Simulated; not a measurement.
# Cs4Sb4O8, BLYP: a self-consistent calculation at fixed positions

Program: an electronic-structure code (development build), plane waves with its own PAW datasets. The cell is strained, with displaced atoms. It was generated, and needn't be a real material.

## Input

Lengths are in Å, energies in eV and positions fractional. Keys for the starting density, mixing and convergence are left out.

```yaml
crystal:
  lattice:
    - [4.12273, 4.926368, 0.020047]
    - [4.128381, -4.931053, -0.052001]
    - [-2.212067, -0.068528, -9.687793]
  atoms:
    - { symbol: Cs, position: [0.993695, 0.738621, 0.378324] }
    - { symbol: Cs, position: [0.520283, 0.220142, 0.870629] }
    - { symbol: Cs, position: [0.481044, 0.757132, 0.139296] }
    - { symbol: Cs, position: [0.964954, 0.248102, 0.618129] }
    - { symbol: Sb, position: [0.509638, 0.352, 0.379062] }
    - { symbol: Sb, position: [0.965604, 0.776989, 0.874015] }
    - { symbol: Sb, position: [0.044419, 0.198667, 0.138865] }
    - { symbol: Sb, position: [0.548683, 0.695575, 0.628511] }
    - { symbol: O, position: [0.140725, 0.202928, 0.342479] }
    - { symbol: O, position: [0.618279, 0.691803, 0.8523] }
    - { symbol: O, position: [0.531659, 0.630407, 0.417155] }
    - { symbol: O, position: [0.011228, 0.086419, 0.893285] }
    - { symbol: O, position: [0.345214, 0.281795, 0.148394] }
    - { symbol: O, position: [0.859782, 0.746565, 0.618098] }
    - { symbol: O, position: [0.961772, 0.860183, 0.095497] }
    - { symbol: O, position: [0.48121, 0.395729, 0.579244] }
kpoints:
  mp_grid: { grid: [3, 3, 2], shift: [0.0, 0.0, 0.5] }
magnetization:
  spin_polarized: false
scf:
  occupations: { method: cold, width: 0.2815 }
  lower_state_search: "off"
hamiltonian:
  pseudopotentials: { kind: paw }
  xc: blyp
basis:
  ecutwfc: 420
```

## Result

- Free energy: -53318.8773 eV per cell, -3332.4298 eV per atom (its zero depends on the PAW datasets)
- Energy extrapolated to zero smearing: -53318.8773 eV per cell
- Valence electrons: 144
- k-points at the start of the run: 9
- Spin: not polarised

Electrons near each atom are the smooth valence density's integral over a sphere (radii in Å: Cs 1.40, Sb 1.40, O 0.95). The spheres may overlap, only waves up to 11 Å⁻¹ are summed, and the values aren't ionic charges.

| Atom | Electrons |
|---|---|
| Cs 1 | 6.72 |
| Cs 2 | 6.69 |
| Cs 3 | 6.70 |
| Cs 4 | 6.69 |
| Sb 5 | 13.70 |
| Sb 6 | 13.19 |
| Sb 7 | 13.43 |
| Sb 8 | 13.62 |
| O 9 | 5.63 |
| O 10 | 5.59 |
| O 11 | 5.91 |
| O 12 | 5.66 |
| O 13 | 5.71 |
| O 14 | 5.66 |
| O 15 | 5.62 |
| O 16 | 5.82 |

Long-wave Fourier components of the smooth valence density, as the integral over the cell of the density times exp(-iG·r), in electrons:

| h k l | d, Å | Re | Im |
|---|---|---|---|
| 0 0 1 | 9.695 | -3.31 | -1.49 |
| 0 1 0 | 6.249 | -6.01 | 4.51 |
| 1 0 0 | 6.222 | -0.27 | 6.19 |
| 1 0 -1 | 5.721 | 45.7 | -4.04 |
| 0 1 -1 | 5.685 | 49.0 | -0.75 |
| 1 -1 0 | 4.928 | 58.3 | -3.15 |
| 0 1 1 | 4.906 | -0.22 | -0.49 |
| 1 0 1 | 4.858 | 5.98 | -6.47 |
| 0 0 2 | 4.848 | 1.45 | 0.18 |
| 1 -1 -1 | 4.419 | -5.21 | 3.12 |
| 1 -1 1 | 4.368 | -1.20 | -3.39 |
| 1 0 -2 | 4.205 | 0.92 | 4.30 |
| 0 1 -2 | 4.168 | -1.22 | 5.28 |
| 1 1 -1 | 4.045 | -3.38 | 5.64 |

This state isn't known to be the ground state.
